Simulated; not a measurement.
# Cs2Au4O8, PBE: a self-consistent calculation at fixed positions

Program: an electronic-structure code (development build), plane waves with its own PAW datasets. The cell is a known structure type with other elements put in, then strained and with its atoms displaced. It was generated, and needn't be a real material.

## Input

Lengths are in Å, energies in eV and positions fractional. Keys for the starting density, mixing and convergence are left out.

```yaml
crystal:
  lattice:
    - [0.054159, 6.770781, 0.041323]
    - [6.688838, 0.054159, -0.013345]
    - [3.382137, 3.379529, -5.355866]
  atoms:
    - { symbol: Cs, position: [0.380786, 0.134794, 0.743977] }
    - { symbol: Cs, position: [0.623115, 0.874906, 0.249021] }
    - { symbol: Au, position: [0.500562, 0.494222, 0.002789] }
    - { symbol: Au, position: [0.997186, 0.49145, 0.501701] }
    - { symbol: Au, position: [0.990233, 0.500969, 0.003818] }
    - { symbol: Au, position: [0.006742, 0.00163, 0.500304] }
    - { symbol: O, position: [0.355607, 0.471391, 0.340531] }
    - { symbol: O, position: [0.975007, 0.310591, 0.849792] }
    - { symbol: O, position: [0.812288, 0.178183, 0.352472] }
    - { symbol: O, position: [0.684349, 0.850663, 0.840286] }
    - { symbol: O, position: [0.66126, 0.523303, 0.653896] }
    - { symbol: O, position: [0.026314, 0.696699, 0.142256] }
    - { symbol: O, position: [0.194251, 0.827528, 0.65036] }
    - { symbol: O, position: [0.318343, 0.15146, 0.16035] }
kpoints:
  mp_grid: { grid: [3, 3, 4], shift: [0.0, 0.5, 0.5] }
magnetization:
  spin_polarized: false
scf:
  occupations: { method: fermi_dirac }
  lower_state_search: "off"
hamiltonian:
  pseudopotentials: { kind: paw }
  xc: pbe
basis:
  ecutwfc: 420
```

## Result

- Free energy: -68463.3495 eV per cell, -4890.2392 eV per atom (its zero depends on the PAW datasets)
- Energy extrapolated to zero smearing: -68463.1909 eV per cell
- Valence electrons: 142
- k-points at the start of the run: 18
- Spin: not polarised

Electrons near each atom are the smooth valence density's integral over a sphere (radii in Å: Cs 1.40, Au 1.40, O 0.95). The spheres may overlap, only waves up to 11 Å⁻¹ are summed, and the values aren't ionic charges.

| Atom | Electrons |
|---|---|
| Cs 1 | 6.74 |
| Cs 2 | 6.73 |
| Au 3 | 17.80 |
| Au 4 | 17.74 |
| Au 5 | 17.82 |
| Au 6 | 17.88 |
| O 7 | 5.48 |
| O 8 | 5.49 |
| O 9 | 5.49 |
| O 10 | 5.47 |
| O 11 | 5.50 |
| O 12 | 5.48 |
| O 13 | 5.49 |
| O 14 | 5.51 |

Long-wave Fourier components of the smooth valence density, as its integral over the cell times exp(-iG·r), in electrons:

| h k l | d, Å | Re | Im |
|---|---|---|---|
| 1 0 0 | 5.759 | 27.2 | 1.03 |
| 1 0 1 | 5.695 | -27.2 | 1.83 |
| 0 1 1 | 5.688 | -27.8 | 1.51 |
| 0 1 0 | 5.667 | -26.9 | -2.02 |
| 0 0 1 | 5.370 | -0.24 | -0.35 |
| 1 1 1 | 4.797 | -0.79 | 1.78 |
| 1 -1 0 | 4.720 | 0.46 | -2.17 |
| 1 1 0 | 3.587 | -5.74 | -1.92 |
| 1 1 2 | 3.567 | 6.61 | -1.12 |
| 1 -1 -1 | 3.565 | -6.07 | -0.61 |
| 1 -1 1 | 3.525 | 5.61 | -1.78 |
| 2 0 1 | 3.385 | 16.4 | 0.47 |
| 0 2 1 | 3.344 | -16.0 | -0.65 |
| 1 0 -1 | 3.181 | -16.9 | 0.39 |

This state isn't known to be the ground state.
